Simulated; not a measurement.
# SrS2Cu2, revPBE0: a self-consistent calculation at fixed positions

Program: an electronic-structure code (development build), plane waves with its own PAW datasets. The cell is a known structure type with other elements put in, then strained and with its atoms displaced. It was generated, and needn't be a real material.

## Input

Lengths are in Å, energies in eV and positions fractional. Keys for the starting density, mixing and convergence are left out.

```yaml
crystal:
  lattice:
    - [-0.064127, 3.87956, 0.102382]
    - [3.818806, -0.064127, -0.001186]
    - [1.879275, 1.740642, -6.250303]
  atoms:
    - { symbol: Sr, position: [0.996084, 0.991762, 0.001175] }
    - { symbol: S, position: [0.361797, 0.351122, 0.279397] }
    - { symbol: S, position: [0.649262, 0.633678, 0.723719] }
    - { symbol: Cu, position: [0.747205, 0.25155, 0.501895], spin: 1.0 }
    - { symbol: Cu, position: [0.251374, 0.746007, 0.501205], spin: 1.0 }
kpoints:
  mp_grid: { grid: [3, 3, 2], shift: [0, 0, 0] }
magnetization:
  spin_polarized: true
scf:
  occupations: { method: fermi_dirac }
hamiltonian:
  pseudopotentials: { kind: paw }
  xc: revpbe0
basis:
  ecutwfc: 420
```

## Result

The hybrid ran on the mesh above. Its free energy and density were then corrected to a 5×5×3 mesh, by adding the change that a revPBE run showed between the two meshes.

- Free energy: -18618.6869 eV per cell, -3723.7374 eV per atom (its zero depends on the PAW datasets)
- Valence electrons: 60
- k-points at the start of the run: 10
- Spin: collinear, with every site's spin moment under 0.01 μB

Electrons near each atom are the smooth valence density's integral over a sphere (radii in Å: Sr 1.40, S 1.32, Cu 1.40). The spheres may overlap, only waves up to 11 Å⁻¹ are summed, and the values aren't ionic charges.

| Atom | Electrons |
|---|---|
| Sr 1 | 7.97 |
| S 2 | 5.49 |
| S 3 | 5.49 |
| Cu 4 | 18.75 |
| Cu 5 | 18.74 |

Long-wave Fourier components of the smooth valence density, as its integral over the cell times exp(-iG·r), in electrons:

| h k l | d, Å | Re | Im |
|---|---|---|---|
| 0 0 1 | 6.294 | -29.3 | 0.30 |
| 1 0 0 | 3.759 | 0.80 | 0.30 |
| 0 1 0 | 3.654 | 0.57 | 0.07 |
| 0 1 1 | 3.652 | 1.58 | 0.07 |
| 1 0 1 | 3.649 | 1.20 | 0.31 |
| 0 0 2 | 3.147 | 29.2 | -0.55 |
| 1 0 -1 | 2.925 | 9.35 | 0.04 |
| 0 1 -1 | 2.825 | 8.76 | 0.49 |
| 0 1 2 | 2.823 | 7.64 | 0.28 |
| 1 0 2 | 2.774 | 7.70 | -0.16 |
| 1 -1 0 | 2.765 | -19.4 | -0.41 |
| 1 1 1 | 2.675 | -19.5 | 0.22 |
| 1 -1 -1 | 2.567 | 30.2 | 0.15 |
| 1 -1 1 | 2.498 | 29.8 | -0.42 |

This state isn't known to be the ground state.
